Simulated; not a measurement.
# Ti2Sb2, a composed functional: a self-consistent calculation at fixed positions

Program: an electronic-structure code (development build), plane waves with its own PAW datasets. The cell is strained, with displaced atoms. It was generated, and needn't be a real material.

## Input

Lengths are in Å, energies in eV and positions fractional. Keys for the starting density, mixing and convergence are left out.

```yaml
crystal:
  lattice:
    - [2.015617, 3.506243, -0.037879]
    - [-2.034235, 3.516992, 0.027584]
    - [-0.100247, -0.009103, 6.277222]
  atoms:
    - { symbol: Ti, position: [0.990028, 0.998708, 0.987087] }
    - { symbol: Ti, position: [0.010451, 0.003913, 0.50133] }
    - { symbol: Sb, position: [0.312819, 0.33275, 0.254846] }
    - { symbol: Sb, position: [0.671982, 0.66354, 0.745549] }
kpoints:
  mp_grid: { grid: [5, 5, 3], shift: [0.0, 0.0, 0.5] }
magnetization:
  spin_polarized: false
scf:
  occupations: { method: fermi_dirac }
  lower_state_search: "off"
hamiltonian:
  pseudopotentials: { kind: paw }
  xc: { exchange: { slater: 0.23, b88: 0.77 }, correlation: pbe }
basis:
  ecutwfc: 420
```

## Result

- Free energy: -17882.1518 eV per cell, -4470.5379 eV per atom (its zero depends on the PAW datasets)
- Energy extrapolated to zero smearing: -17882.0917 eV per cell
- Valence electrons: 54
- k-points at the start of the run: 38
- Spin: not polarised

Electrons near each atom are the smooth valence density's integral over a sphere (radii in Å: Ti 1.40, Sb 1.40). The spheres may overlap, only waves up to 11 Å⁻¹ are summed, and the values aren't ionic charges.

| Atom | Electrons |
|---|---|
| Ti 1 | 10.80 |
| Ti 2 | 10.86 |
| Sb 3 | 13.29 |
| Sb 4 | 13.34 |

Long-wave Fourier components of the smooth valence density, as its integral over the cell times exp(-iG·r), in electrons:

| h k l | d, Å | Re | Im |
|---|---|---|---|
| 0 0 1 | 6.275 | -0.80 | 0.94 |
| 0 1 0 | 3.515 | 6.15 | -0.25 |
| 1 1 0 | 3.512 | 5.01 | -0.85 |
| 1 0 0 | 3.499 | 7.69 | -0.43 |
| 0 0 2 | 3.137 | -3.70 | 1.14 |
| 0 1 1 | 3.102 | -15.5 | 0.77 |
| 1 0 -1 | 3.095 | 16.7 | 1.10 |
| 1 1 -1 | 3.068 | -14.6 | -0.37 |
| 1 1 1 | 3.060 | 15.1 | 2.76 |
| 0 1 -1 | 3.033 | 15.6 | -0.22 |
| 1 0 1 | 3.019 | -15.9 | 0.88 |
| 0 1 2 | 2.372 | 19.4 | 0.82 |
| 1 0 -2 | 2.371 | 16.9 | -0.62 |
| 1 1 -2 | 2.343 | 19.9 | -0.40 |

This state isn't known to be the ground state.
